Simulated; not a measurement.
# Pr2Bi2, PBE: a self-consistent calculation at fixed positions

Program: an electronic-structure code (development build), plane waves with its own PAW datasets. The cell matches entry 9008699 of the Crystallography Open Database, at 1.039 times its volume per atom.

## Input

Lengths are in Å, energies in eV and positions fractional. Keys for the starting density, mixing and convergence are left out.

```yaml
crystal:
  lattice:
    - [0.0, 3.26548762, 3.26548762]
    - [3.26548762, 0.0, 3.26548762]
    - [6.53097525, 6.53097525, 0.0]
  atoms:
    - { symbol: Pr, position: [0.0, 0.0, 0.0], spin: 2.0 }
    - { symbol: Pr, position: [0.0, 0.0, 0.5], spin: -2.0 }
    - { symbol: Bi, position: [0.5, 0.5, 0.25] }
    - { symbol: Bi, position: [0.5, 0.5, 0.75] }
kpoints:
  mp_grid: { grid: [5, 5, 3], shift: [0.0, 0.0, 0.5] }
magnetization:
  spin_polarized: true
scf:
  occupations: { method: fermi_dirac }
hamiltonian:
  pseudopotentials: { kind: paw }
  xc: pbe
basis:
  ecutwfc: 420
```

## Result

- Free energy: -38665.9736 eV per cell, -9666.4934 eV per atom (its zero depends on the PAW datasets)
- Energy extrapolated to zero smearing: -38665.8003 eV per cell
- Valence electrons: 56
- k-points at the start of the run: 24
- Spin: collinear
- Total spin moment of the cell: about 0.0 μB

Electrons near each atom are the smooth valence density's integral over a sphere (radii in Å: Pr 1.40, Bi 1.40). The spheres may overlap, only waves up to 11 Å⁻¹ are summed, and the values aren't ionic charges. The spin moments are the program's own, from other spheres that don't overlap.

| Atom | Electrons | Spin moment, μB |
|---|---|---|
| Pr 1 | 10.39 | 2.19 |
| Pr 2 | 10.39 | -2.19 |
| Bi 3 | 13.04 | 0.00 |
| Bi 4 | 13.04 | 0.00 |

Long-wave Fourier components of the smooth valence density, as its integral over the cell times exp(-iG·r), in electrons:

| h k l | d, Å | Re | Im |
|---|---|---|---|
| 0 0 2 | 3.771 | -4.99 | 0.00 |
| 0 1 0 | 3.771 | -5.02 | 0.00 |
| 1 1 2 | 3.771 | -5.02 | 0.00 |
| 1 0 0 | 3.771 | -5.02 | 0.00 |
| 1 0 2 | 3.265 | 29.8 | 0.00 |
| 1 1 0 | 3.265 | 29.8 | 0.00 |
| 0 1 2 | 3.265 | 29.8 | 0.00 |
| 0 1 -2 | 2.309 | 18.3 | 0.00 |
| 1 0 -2 | 2.309 | 18.3 | 0.00 |
| 1 1 4 | 2.309 | 18.3 | 0.00 |
| 1 2 2 | 2.309 | 18.3 | 0.00 |
| 1 -1 0 | 2.309 | 18.3 | 0.00 |
| 2 1 2 | 2.309 | 18.3 | 0.00 |
| 1 0 4 | 1.969 | -3.50 | 0.00 |

This state isn't known to be the ground state. An open f shell has many self-consistent states, and a run often ends in a higher one.
